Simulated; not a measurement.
# YPt3, PBE: a self-consistent calculation at fixed positions

Program: an electronic-structure code (development build), plane waves with its own PAW datasets. The cell is a crystal's, with a point defect. It was generated, and needn't be a real material.

## Input

Lengths are in Å, energies in eV and positions fractional. Keys for the starting density, mixing and convergence are left out.

```yaml
crystal:
  lattice:
    - [4.015939, 0.004363, -0.006969]
    - [0.004363, 3.9999, 0.034803]
    - [-0.006969, 0.034803, 4.114162]
  atoms:
    - { symbol: "Y", position: [0.07668, 0.509469, 0.4271] }
    - { symbol: Pt, position: [0.491599, 0.993388, 0.520836] }
    - { symbol: Pt, position: [0.494354, 0.496577, 0.945833] }
    - { symbol: Pt, position: [0.93928, 0.029831, 0.989906] }
kpoints:
  mp_grid: { grid: [5, 5, 5], shift: [0.0, 0.0, 0.0] }
magnetization:
  spin_polarized: false
scf:
  occupations: { method: fermi_dirac }
  lower_state_search: "off"
hamiltonian:
  pseudopotentials: { kind: paw }
  xc: pbe
basis:
  ecutwfc: 420
```

## Result

- Free energy: -41420.1637 eV per cell, -10355.0409 eV per atom (its zero depends on the PAW datasets)
- Energy extrapolated to zero smearing: -41420.1265 eV per cell
- Valence electrons: 65
- k-points at the start of the run: 63
- Spin: not polarised

Electrons near each atom are the smooth valence density's integral over a sphere (radii in Å: Y 1.40, Pt 1.40). The spheres may overlap, only waves up to 11 Å⁻¹ are summed, and the values aren't ionic charges.

| Atom | Electrons |
|---|---|
| Y 1 | 9.39 |
| Pt 2 | 17.21 |
| Pt 3 | 17.22 |
| Pt 4 | 17.15 |

Long-wave Fourier components of the smooth valence density, as its integral over the cell times exp(-iG·r), in electrons:

| h k l | d, Å | Re | Im |
|---|---|---|---|
| 0 0 1 | 4.114 | 6.49 | 3.98 |
| 1 0 0 | 4.016 | -8.13 | 0.49 |
| 0 1 0 | 3.999 | 6.17 | -1.81 |
| 0 1 1 | 2.893 | -5.21 | -2.13 |
| 1 0 -1 | 2.879 | 7.26 | 12.4 |
| 1 0 1 | 2.869 | 5.11 | -0.02 |
| 0 1 -1 | 2.843 | -5.68 | -3.55 |
| 1 1 0 | 2.837 | 5.91 | 4.15 |
| 1 -1 0 | 2.831 | 4.16 | 7.61 |
| 1 -1 -1 | 2.348 | 25.4 | -0.39 |
| 1 1 1 | 2.346 | 27.3 | 4.64 |
| 1 1 -1 | 2.325 | 25.6 | -2.50 |
| 1 -1 1 | 2.316 | 25.6 | 6.72 |
| 0 0 2 | 2.057 | 20.1 | 5.63 |

This state isn't known to be the ground state.
